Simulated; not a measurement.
# Cu6P2, a composed functional: a self-consistent calculation at fixed positions

Program: an electronic-structure code (development build), plane waves with its own PAW datasets. The cell is disordered. It was generated, and needn't be a real material.

## Input

Lengths are in Å, energies in eV and positions fractional. Keys for the starting density, mixing and convergence are left out.

```yaml
crystal:
  lattice:
    - [4.69713, -0.342366, -0.120874]
    - [0.71064, 4.432488, -0.183385]
    - [0.971472, -0.619823, 5.126848]
  atoms:
    - { symbol: Cu, position: [0.503611, 0.072719, 0.193699] }
    - { symbol: Cu, position: [0.751558, 0.622312, 0.439585] }
    - { symbol: P, position: [0.309219, 0.462251, 0.622764] }
    - { symbol: P, position: [0.37065, 0.981828, 0.652102] }
    - { symbol: Cu, position: [0.884346, 0.560003, 0.956145] }
    - { symbol: Cu, position: [0.279883, 0.595975, 0.212397] }
    - { symbol: Cu, position: [0.831126, 0.037396, 0.771046] }
    - { symbol: Cu, position: [0.980318, 0.094092, 0.309942] }
kpoints:
  mp_grid: { grid: [4, 4, 4], shift: [0.5, 0.0, 0.0] }
magnetization:
  spin_polarized: false
scf:
  occupations: { method: fermi_dirac }
  lower_state_search: "off"
hamiltonian:
  pseudopotentials: { kind: paw }
  xc: { exchange: r2scan, correlation: pbe }
total_charge: -1
basis:
  ecutwfc: 500
```

## Result

- Free energy: -41285.7379 eV per cell, -5160.7172 eV per atom (its zero depends on the PAW datasets)
- Energy extrapolated to zero smearing: -41285.6947 eV per cell
- Valence electrons: 125
- k-points at the start of the run: 32
- Spin: not polarised

Electrons near each atom are the smooth valence density's integral over a sphere (radii in Å: Cu 1.40, P 1.39). The spheres may overlap, only waves up to 11 Å⁻¹ are summed, and the values aren't ionic charges.

| Atom | Electrons |
|---|---|
| Cu 1 | 18.80 |
| Cu 2 | 18.94 |
| P 3 | 4.98 |
| P 4 | 4.99 |
| Cu 5 | 18.65 |
| Cu 6 | 18.80 |
| Cu 7 | 18.82 |
| Cu 8 | 18.73 |

Long-wave Fourier components of the smooth valence density, as its integral over the cell times exp(-iG·r), in electrons:

| h k l | d, Å | Re | Im |
|---|---|---|---|
| 0 0 1 | 5.126 | 2.01 | -28.2 |
| 1 0 0 | 4.616 | 14.3 | 23.2 |
| 0 1 0 | 4.429 | 3.88 | 6.27 |
| 1 0 1 | 3.788 | -18.5 | 7.65 |
| 0 1 -1 | 3.619 | -4.48 | -4.80 |
| 1 1 0 | 3.389 | -4.85 | 6.52 |
| 1 0 -1 | 3.158 | 21.4 | -16.0 |
| 0 1 1 | 3.135 | -3.73 | 0.86 |
| 1 -1 0 | 3.032 | -1.06 | 7.55 |
| 1 -1 1 | 2.901 | -23.0 | 2.15 |
| 1 1 1 | 2.857 | -11.6 | 11.8 |
| 1 1 -1 | 2.798 | -5.63 | 13.3 |
| 0 0 2 | 2.563 | -24.2 | 12.0 |
| 1 0 2 | 2.436 | -19.6 | 42.4 |

This state isn't known to be the ground state.
